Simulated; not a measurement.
# SbMnPd2, a composed functional: a self-consistent calculation at fixed positions

Program: an electronic-structure code (development build), plane waves with its own PAW datasets. The cell matches entry 1538225 of the Crystallography Open Database, at 1.046 times its volume per atom.

## Input

Lengths are in Å, energies in eV and positions fractional. Keys for the starting density, mixing and convergence are left out.

```yaml
crystal:
  lattice:
    - [0.0, 3.260374, 3.260374]
    - [3.260374, 0.0, 3.260374]
    - [3.260374, 3.260374, 0.0]
  atoms:
    - { symbol: Sb, position: [0.0, 0.0, 0.0] }
    - { symbol: Mn, position: [0.5, 0.5, 0.5], spin: 4.5 }
    - { symbol: Pd, position: [0.25, 0.25, 0.25], spin: 1.0 }
    - { symbol: Pd, position: [0.75, 0.75, 0.75], spin: 1.0 }
kpoints:
  mp_grid: { grid: [3, 3, 3], shift: [0, 0, 0] }
magnetization:
  spin_polarized: true
scf:
  occupations: { method: fermi_dirac }
hamiltonian:
  pseudopotentials: { kind: paw }
  xc: { preset: r2scan0, exx: 0.215 }
basis:
  ecutwfc: 500
```

## Result

The hybrid ran on the mesh above. Its free energy and density were then corrected to a 5×5×5 mesh, by adding the change that an r2SCAN run showed between the two meshes.

- Free energy: -24373.9652 eV per cell, -6093.4913 eV per atom (its zero depends on the PAW datasets)
- Valence electrons: 66
- Spin: collinear
- Total spin moment of the cell: about 4.6 μB

Electrons near each atom are the smooth valence density's integral over a sphere (radii in Å: Sb 1.40, Mn 1.40, Pd 1.40). The spheres may overlap, only waves up to 11 Å⁻¹ are summed, and the values aren't ionic charges. The spin moments are the program's own, from other spheres that don't overlap.

| Atom | Electrons | Spin moment, μB |
|---|---|---|
| Sb 1 | 13.12 | -0.06 |
| Mn 2 | 13.88 | 4.53 |
| Pd 3 | 17.42 | 0.04 |
| Pd 4 | 17.42 | 0.04 |

Long-wave Fourier components of the smooth valence density, as its integral over the cell times exp(-iG·r), in electrons:

| h k l | d, Å | Re | Im |
|---|---|---|---|
| 0 0 1 | 3.765 | -1.14 | 0.00 |
| 0 1 0 | 3.765 | -1.14 | 0.00 |
| 1 0 0 | 3.765 | -1.14 | 0.00 |
| 1 1 1 | 3.765 | -1.14 | 0.00 |
| 0 1 1 | 3.260 | -4.71 | 0.00 |
| 1 0 1 | 3.260 | -4.71 | 0.00 |
| 1 1 0 | 3.260 | -4.71 | 0.00 |
| 0 1 -1 | 2.305 | 33.4 | 0.00 |
| 1 0 -1 | 2.305 | 33.4 | 0.00 |
| 1 1 2 | 2.305 | 33.4 | 0.00 |
| 1 2 1 | 2.305 | 33.5 | 0.00 |
| 1 -1 0 | 2.305 | 33.5 | 0.00 |
| 2 1 1 | 2.305 | 33.5 | 0.00 |
| 0 1 2 | 1.966 | -1.73 | 0.00 |

This state isn't known to be the ground state.
